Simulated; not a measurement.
# LaBAl2Cd2, r2SCAN: a self-consistent calculation at fixed positions

Program: an electronic-structure code (development build), plane waves with its own PAW datasets. The cell is a known structure type with other elements put in, at an estimated volume. It was generated, and needn't be a real material.

## Input

Lengths are in Å, energies in eV and positions fractional. Keys for the starting density, mixing and convergence are left out.

```yaml
crystal:
  lattice:
    - [4.565907, 0.0, 0.0]
    - [0.0, 4.565907, 0.0]
    - [0.0, 0.0, 6.139168]
  atoms:
    - { symbol: La, position: [0.0, 0.0, 0.5] }
    - { symbol: B, position: [0.0, 0.0, 0.0] }
    - { symbol: Al, position: [0.5, 0.5, 0.2537] }
    - { symbol: Al, position: [0.5, 0.5, 0.7463] }
    - { symbol: Cd, position: [0.0, 0.5, 0.0] }
    - { symbol: Cd, position: [0.5, 0.0, 0.0] }
kpoints:
  mp_grid: { grid: [4, 4, 3], shift: [0.0, 0.0, 0.5] }
magnetization:
  spin_polarized: false
scf:
  occupations: { method: gaussian, width: 0.0101 }
  lower_state_search: "off"
hamiltonian:
  pseudopotentials: { kind: paw }
  xc: r2scan
basis:
  ecutwfc: 500
```

## Result

- Free energy: -24036.4718 eV per cell, -4006.0786 eV per atom (its zero depends on the PAW datasets)
- Energy extrapolated to zero smearing: -24036.4718 eV per cell
- Valence electrons: 60
- k-points at the start of the run: 12
- Spin: not polarised

Electrons near each atom are the smooth valence density's integral over a sphere (radii in Å: La 1.40, B 1.15, Al 1.40, Cd 1.40). The spheres may overlap, only waves up to 11 Å⁻¹ are summed, and the values aren't ionic charges.

| Atom | Electrons |
|---|---|
| La 1 | 8.11 |
| B 2 | 2.61 |
| Al 3 | 1.95 |
| Al 4 | 1.95 |
| Cd 5 | 19.03 |
| Cd 6 | 19.03 |

Long-wave Fourier components of the smooth valence density, as its integral over the cell times exp(-iG·r), in electrons:

| h k l | d, Å | Re | Im |
|---|---|---|---|
| 0 0 1 | 6.139 | 30.0 | 0.00 |
| 0 1 0 | 4.566 | 5.98 | 0.00 |
| 1 0 0 | 4.566 | 5.98 | 0.00 |
| 0 1 1 | 3.664 | -3.39 | 0.00 |
| 0 1 -1 | 3.664 | -3.39 | 0.00 |
| 1 0 1 | 3.664 | -3.39 | 0.00 |
| 1 0 -1 | 3.664 | -3.39 | 0.00 |
| 1 1 0 | 3.229 | -21.0 | 0.00 |
| 1 -1 0 | 3.229 | -21.0 | 0.00 |
| 0 0 2 | 3.070 | 31.6 | 0.00 |
| 1 1 1 | 2.857 | -28.4 | 0.00 |
| 1 1 -1 | 2.857 | -28.4 | 0.00 |
| 1 -1 1 | 2.857 | -28.4 | 0.00 |
| 1 -1 -1 | 2.857 | -28.4 | 0.00 |

This state isn't known to be the ground state.
